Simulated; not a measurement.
# NaCrSe2, r2SCAN with spin-orbit coupling: a self-consistent calculation at fixed positions

Program: an electronic-structure code (development build), plane waves with its own PAW datasets. The cell is strained, with displaced atoms. It was generated, and needn't be a real material.

## Input

Lengths are in Å, energies in eV and positions fractional. Keys for the starting density, mixing and convergence are left out.

```yaml
crystal:
  lattice:
    - [1.911121, 3.257395, 0.000193]
    - [-1.894698, 3.247913, 0.033959]
    - [-0.066983, -2.132519, 6.724211]
  atoms:
    - { symbol: Na, position: [0.5072, 0.541314, 0.504779] }
    - { symbol: Cr, position: [0.007147, 0.96768, 0.997546], spin: 3, spin_axis: [-0.00949, -0.30229, 0.95317] }
    - { symbol: Se, position: [0.27812, 0.274098, 0.790483] }
    - { symbol: Se, position: [0.719694, 0.753256, 0.201393] }
kpoints:
  mp_grid: { grid: [6, 6, 3], shift: [0.0, 0.0, 0.5] }
magnetization:
  noncollinear: true
  spin_orbit: true
scf:
  occupations: { method: fermi_dirac }
hamiltonian:
  pseudopotentials: { kind: paw_fr }
  xc: r2scan
basis:
  ecutwfc: 500
```

## Result

- Free energy: -15824.2323 eV per cell, -3956.0581 eV per atom (its zero depends on the PAW datasets)
- Energy extrapolated to zero smearing: -15824.2317 eV per cell
- Valence electrons: 55
- k-points at the start of the run: 108
- Spin: spinor wavefunctions
- Total spin moment of the cell: about (0.0, -0.9, 2.9) μB

Electrons near each atom are the smooth valence density's integral over a sphere (radii in Å: Na 1.40, Cr 1.40, Se 1.40). The spheres may overlap, only waves up to 11 Å⁻¹ are summed, and the values aren't ionic charges. The spin moments are the program's own, under a smooth weight round each atom that overlaps its neighbours', so an atom can show some of a neighbour's spin and they needn't add up to the total.

| Atom | Electrons | Spin moment (x, y, z), μB |
|---|---|---|
| Na 1 | 8.29 | 0.00, 0.00, -0.01 |
| Cr 2 | 13.14 | -0.03, -0.85, 2.69 |
| Se 3 | 15.18 | 0.00, 0.02, -0.05 |
| Se 4 | 15.18 | 0.00, 0.02, -0.05 |

Long-wave Fourier components of the smooth valence density, as the integral over the cell of the density times exp(-iG·r), in electrons:

| h k l | d, Å | Re | Im |
|---|---|---|---|
| 0 0 1 | 6.734 | 12.6 | 0.65 |
| 0 0 2 | 3.367 | -2.98 | -1.13 |
| 0 1 0 | 3.246 | 1.46 | 3.86 |
| 1 0 0 | 3.244 | -1.25 | -0.16 |
| 1 1 -1 | 3.206 | 2.36 | 3.31 |
| 1 0 -1 | 3.139 | -6.10 | -0.27 |
| 1 1 0 | 3.106 | -5.79 | 1.20 |
| 0 1 -1 | 3.098 | -5.80 | 2.69 |
| 0 1 1 | 2.776 | 34.3 | -1.08 |
| 1 0 1 | 2.745 | 33.5 | -0.15 |
| 1 1 -2 | 2.721 | 34.1 | -2.94 |
| 1 0 -2 | 2.565 | -5.02 | -0.41 |
| 1 1 1 | 2.547 | -7.43 | 4.02 |
| 0 1 -2 | 2.520 | -6.96 | 3.91 |

This state isn't known to be the ground state.
